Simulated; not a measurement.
# Hg4Pd4, a composed functional +U: a self-consistent calculation at fixed positions

Program: an electronic-structure code (development build), plane waves with its own PAW datasets. The cell is strained, with displaced atoms. It was generated, and needn't be a real material.

## Input

Lengths are in Å, energies in eV and positions fractional. Keys for the starting density, mixing and convergence are left out.

```yaml
crystal:
  lattice:
    - [2.959452, 3.04556, -3.527091]
    - [-2.891923, 3.077042, 3.608022]
    - [2.917505, 0.08327, 3.560868]
  atoms:
    - { symbol: Hg, position: [0.994368, 0.992136, 0.98523] }
    - { symbol: Hg, position: [0.48628, 0.497858, 0.980019] }
    - { symbol: Hg, position: [0.747107, 0.248522, 0.500906] }
    - { symbol: Hg, position: [0.23595, 0.733283, 0.521507] }
    - { symbol: Pd, position: [0.249689, 0.254205, 0.495326] }
    - { symbol: Pd, position: [0.746378, 0.75057, 0.512117] }
    - { symbol: Pd, position: [0.489563, 0.98363, 0.016833] }
    - { symbol: Pd, position: [0.999698, 0.495407, 0.001103] }
kpoints:
  mp_grid: { grid: [4, 4, 4], shift: [0.5, 0.5, 0.0] }
magnetization:
  spin_polarized: false
scf:
  occupations: { method: gaussian, width: 0.0279 }
  lower_state_search: "off"
hamiltonian:
  pseudopotentials: { kind: paw }
  xc: { exchange: slater, correlation: vwn5 }
  hubbard:
    projectors: all-electron-ortho-atomic
    sites: [{ species: Pd, l: d, u_eff: 1.72 }]
basis:
  ecutwfc: 420
```

## Result

- Free energy: -81474.4821 eV per cell, -10184.3103 eV per atom (its zero depends on the PAW datasets)
- Energy extrapolated to zero smearing: -81474.4811 eV per cell
- Valence electrons: 152
- k-points at the start of the run: 32
- Spin: not polarised

Electrons near each atom are the smooth valence density's integral over a sphere (radii in Å: Hg 1.40, Pd 1.40). The spheres may overlap, only waves up to 11 Å⁻¹ are summed, and the values aren't ionic charges.

| Atom | Electrons |
|---|---|
| Hg 1 | 18.80 |
| Hg 2 | 18.84 |
| Hg 3 | 18.79 |
| Hg 4 | 18.85 |
| Pd 5 | 17.45 |
| Pd 6 | 17.47 |
| Pd 7 | 17.42 |
| Pd 8 | 17.49 |

Eigenvalues of the Hubbard occupation matrices (for one spin):

- Pd 5 4d: 0.95 0.96 0.97 0.97 0.98
- Pd 6 4d: 0.95 0.96 0.97 0.97 0.98
- Pd 7 4d: 0.95 0.96 0.97 0.97 0.98
- Pd 8 4d: 0.95 0.96 0.97 0.97 0.98

Long-wave Fourier components of the smooth valence density, as its integral over the cell times exp(-iG·r), in electrons:

| h k l | d, Å | Re | Im |
|---|---|---|---|
| 1 0 0 | 5.070 | 0.93 | -1.76 |
| 0 1 0 | 5.068 | -2.03 | 1.64 |
| 1 -1 0 | 4.524 | -0.04 | 2.82 |
| 0 0 1 | 4.512 | -0.08 | 4.75 |
| 0 1 1 | 3.629 | -1.58 | -0.23 |
| 1 -1 -1 | 3.563 | 3.80 | -2.35 |
| 1 0 -1 | 3.515 | -0.94 | -2.66 |
| 1 0 1 | 3.242 | -0.07 | -0.66 |
| 0 1 -1 | 3.160 | 4.28 | 3.37 |
| 1 1 0 | 3.060 | 3.12 | 2.84 |
| 1 -1 1 | 2.921 | 2.81 | 3.49 |
| 2 -1 0 | 2.706 | -0.56 | -1.02 |
| 1 -2 0 | 2.705 | 1.19 | -0.59 |
| 1 1 1 | 2.574 | -0.42 | 2.03 |

This state isn't known to be the ground state.
